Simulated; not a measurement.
# Ni2Hf2, PBEsol: a self-consistent calculation at fixed positions

Program: an electronic-structure code (development build), plane waves with its own PAW datasets. The cell is a known structure type with other elements put in, at an estimated volume. It was generated, and needn't be a real material.

## Input

Lengths are in Å, energies in eV and positions fractional. Keys for the starting density, mixing and convergence are left out.

```yaml
crystal:
  lattice:
    - [6.337806, 0.0, 0.0]
    - [0.0, 3.168903, 0.0]
    - [0.0, 0.0, 3.168903]
  atoms:
    - { symbol: Ni, position: [0.25, 0.5, 0.5], spin: 1.59, spin_axis: [0.0, 0.0, 1.0] }
    - { symbol: Hf, position: [0.0, 0.0, 0.0] }
    - { symbol: Ni, position: [0.75, 0.5, 0.5], spin: 1.59, spin_axis: [0.86603, 0.0, 0.5] }
    - { symbol: Hf, position: [0.5, 0.0, 0.0] }
kpoints:
  mp_grid: { grid: [3, 6, 6], shift: [0.5, 0.5, 0.5] }
magnetization:
  noncollinear: true
  spin_orbit: false
scf:
  occupations: { method: fermi_dirac, width: 0.0585 }
hamiltonian:
  pseudopotentials: { kind: paw }
  xc: pbesol
basis:
  ecutwfc: 420
```

## Result

The moments were held by a constraint that the input above leaves out: spin_locking {"lock_directions": true}.

- Free energy: -42807.7265 eV per cell, -10701.9316 eV per atom (its zero depends on the PAW datasets)
- Energy extrapolated to zero smearing: -42807.7119 eV per cell
- Valence electrons: 88
- k-points at the start of the run: 12
- Spin: spinor wavefunctions, with every site's spin moment under 0.01 μB

Electrons near each atom are the smooth valence density's integral over a sphere (radii in Å: Ni 1.38, Hf 1.40). The spheres may overlap, only waves up to 11 Å⁻¹ are summed, and the values aren't ionic charges.

| Atom | Electrons |
|---|---|
| Ni 1 | 17.87 |
| Hf 2 | 24.07 |
| Ni 3 | 17.87 |
| Hf 4 | 24.07 |

Long-wave Fourier components of the smooth valence density, as the integral over the cell of the density times exp(-iG·r), in electrons:

| h k l | d, Å | Re | Im |
|---|---|---|---|
| 0 0 1 | 3.169 | 8.00 | 0.00 |
| 0 1 0 | 3.169 | 8.00 | 0.00 |
| 2 0 0 | 3.169 | 8.00 | 0.00 |
| 0 1 1 | 2.241 | 50.2 | 0.00 |
| 0 1 -1 | 2.241 | 50.2 | 0.00 |
| 2 0 1 | 2.241 | 50.2 | 0.00 |
| 2 0 -1 | 2.241 | 50.2 | 0.00 |
| 2 1 0 | 2.241 | 50.2 | 0.00 |
| 2 -1 0 | 2.241 | 50.2 | 0.00 |
| 2 1 1 | 1.830 | 2.59 | 0.00 |
| 2 1 -1 | 1.830 | 2.59 | 0.00 |
| 2 -1 1 | 1.830 | 2.59 | 0.00 |
| 2 -1 -1 | 1.830 | 2.59 | 0.00 |
| 0 0 2 | 1.585 | 34.0 | 0.00 |
